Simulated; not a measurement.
# Pb3Ho, PBE: a self-consistent calculation at fixed positions

Program: an electronic-structure code (development build), plane waves with its own PAW datasets. The cell is a known structure type with other elements put in, then strained and with its atoms displaced. It was generated, and needn't be a real material.

## Input

Lengths are in Å, energies in eV and positions fractional. Keys for the starting density, mixing and convergence are left out.

```yaml
crystal:
  lattice:
    - [4.947115, -0.000613, -0.002912]
    - [-0.000613, 4.827113, 0.051824]
    - [-0.002912, 0.051824, 4.961096]
  atoms:
    - { symbol: Pb, position: [0.006606, 0.490577, 0.473504] }
    - { symbol: Pb, position: [0.486707, 0.964795, 0.516394] }
    - { symbol: Pb, position: [0.517764, 0.484823, 0.935766] }
    - { symbol: Ho, position: [0.085444, 0.912633, 0.974461] }
kpoints:
  mp_grid: { grid: [4, 4, 4], shift: [0.5, 0.5, 0.5] }
magnetization:
  spin_polarized: false
scf:
  occupations: { method: fermi_dirac }
  lower_state_search: "off"
hamiltonian:
  pseudopotentials: { kind: paw }
  xc: pbe
basis:
  ecutwfc: 420
```

## Result

- Free energy: -47037.0888 eV per cell, -11759.2722 eV per atom (its zero depends on the PAW datasets)
- Energy extrapolated to zero smearing: -47036.7446 eV per cell
- Valence electrons: 63
- k-points at the start of the run: 32
- Spin: not polarised

Electrons near each atom are the smooth valence density's integral over a sphere (radii in Å: Pb 1.40, Ho 1.40). The spheres may overlap, only waves up to 11 Å⁻¹ are summed, and the values aren't ionic charges.

| Atom | Electrons |
|---|---|
| Pb 1 | 12.04 |
| Pb 2 | 12.08 |
| Pb 3 | 12.08 |
| Ho 4 | 18.97 |

Long-wave Fourier components of the smooth valence density, as its integral over the cell times exp(-iG·r), in electrons:

| h k l | d, Å | Re | Im |
|---|---|---|---|
| 0 0 1 | 4.960 | 5.65 | 6.34 |
| 1 0 0 | 4.947 | 4.17 | -9.05 |
| 0 1 0 | 4.826 | 3.79 | 9.69 |
| 1 0 -1 | 3.505 | 3.85 | -1.97 |
| 1 0 1 | 3.501 | 5.63 | -9.24 |
| 0 1 1 | 3.496 | 3.48 | 6.52 |
| 1 -1 0 | 3.455 | -1.83 | -12.8 |
| 1 1 0 | 3.454 | 6.62 | -2.68 |
| 0 1 -1 | 3.423 | 5.87 | 4.56 |
| 1 -1 -1 | 2.857 | 23.8 | -18.6 |
| 1 1 1 | 2.854 | 33.4 | 7.64 |
| 1 1 -1 | 2.816 | 32.4 | -3.05 |
| 1 -1 1 | 2.814 | 28.3 | -10.3 |
| 0 0 2 | 2.480 | 26.6 | 8.78 |

This state isn't known to be the ground state.
